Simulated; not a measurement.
# Se8Re4, PBE: a self-consistent calculation at fixed positions

Program: an electronic-structure code (development build), plane waves with its own PAW datasets. The cell is strained, with displaced atoms. It was generated, and needn't be a real material.

## Input

Lengths are in Å, energies in eV and positions fractional. Keys for the starting density, mixing and convergence are left out.

```yaml
crystal:
  lattice:
    - [6.750307, -0.012625, -0.003971]
    - [-1.719917, 6.527472, -0.005323]
    - [-0.211134, -3.50181, 5.782922]
  atoms:
    - { symbol: Se, position: [0.70943, 0.491412, 0.120426] }
    - { symbol: Se, position: [0.31428, 0.512601, 0.881551] }
    - { symbol: Se, position: [0.212929, 0.464355, 0.345767] }
    - { symbol: Se, position: [0.792285, 0.506216, 0.654684] }
    - { symbol: Re, position: [0.521062, 0.311279, 0.304461] }
    - { symbol: Re, position: [0.488526, 0.685729, 0.679188] }
    - { symbol: Se, position: [0.221531, 0.969083, 0.328933] }
    - { symbol: Se, position: [0.780733, 0.017082, 0.620795] }
    - { symbol: Re, position: [0.509193, 0.773728, 0.326988] }
    - { symbol: Re, position: [0.546704, 0.275972, 0.71976] }
    - { symbol: Se, position: [0.710996, 0.998864, 0.089817] }
    - { symbol: Se, position: [0.321806, 0.017347, 0.913421] }
kpoints:
  mp_grid: { grid: [3, 3, 3], shift: [0.5, 0.5, 0.0] }
magnetization:
  spin_polarized: false
scf:
  occupations: { method: fermi_dirac }
  lower_state_search: "off"
hamiltonian:
  pseudopotentials: { kind: paw }
  xc: pbe
basis:
  ecutwfc: 420
```

## Result

- Free energy: -87225.0502 eV per cell, -7268.7542 eV per atom (its zero depends on the PAW datasets)
- Energy extrapolated to zero smearing: -87225.0093 eV per cell
- Valence electrons: 188
- k-points at the start of the run: 14
- Spin: not polarised

Electrons near each atom are the smooth valence density's integral over a sphere (radii in Å: Se 1.40, Re 1.40). The spheres may overlap, only waves up to 11 Å⁻¹ are summed, and the values aren't ionic charges.

| Atom | Electrons |
|---|---|
| Se 1 | 15.46 |
| Se 2 | 15.31 |
| Se 3 | 15.22 |
| Se 4 | 15.50 |
| Re 5 | 13.99 |
| Re 6 | 13.94 |
| Se 7 | 14.92 |
| Se 8 | 15.32 |
| Re 9 | 13.85 |
| Re 10 | 14.01 |
| Se 11 | 15.04 |
| Se 12 | 15.16 |

Long-wave Fourier components of the smooth valence density, as its integral over the cell times exp(-iG·r), in electrons:

| h k l | d, Å | Re | Im |
|---|---|---|---|
| 1 0 0 | 6.409 | -57.7 | 6.79 |
| 0 1 -1 | 5.784 | 3.83 | 2.42 |
| 0 0 1 | 5.779 | -5.94 | -2.31 |
| 0 1 0 | 5.577 | -9.65 | -2.50 |
| 1 -1 0 | 5.064 | 1.34 | 0.01 |
| 1 0 -1 | 4.758 | 7.49 | -0.46 |
| 1 -1 1 | 4.620 | -4.39 | -8.43 |
| 1 1 -1 | 4.028 | -0.21 | -3.65 |
| 1 0 1 | 3.941 | -16.0 | -5.58 |
| 1 1 0 | 3.676 | 10.7 | -0.71 |
| 0 1 -2 | 3.380 | 16.5 | 3.21 |
| 1 -1 -1 | 3.314 | 0.20 | -5.58 |
| 1 -2 1 | 3.268 | -14.3 | 2.01 |
| 0 2 -1 | 3.259 | -4.11 | -4.61 |

This state isn't known to be the ground state.
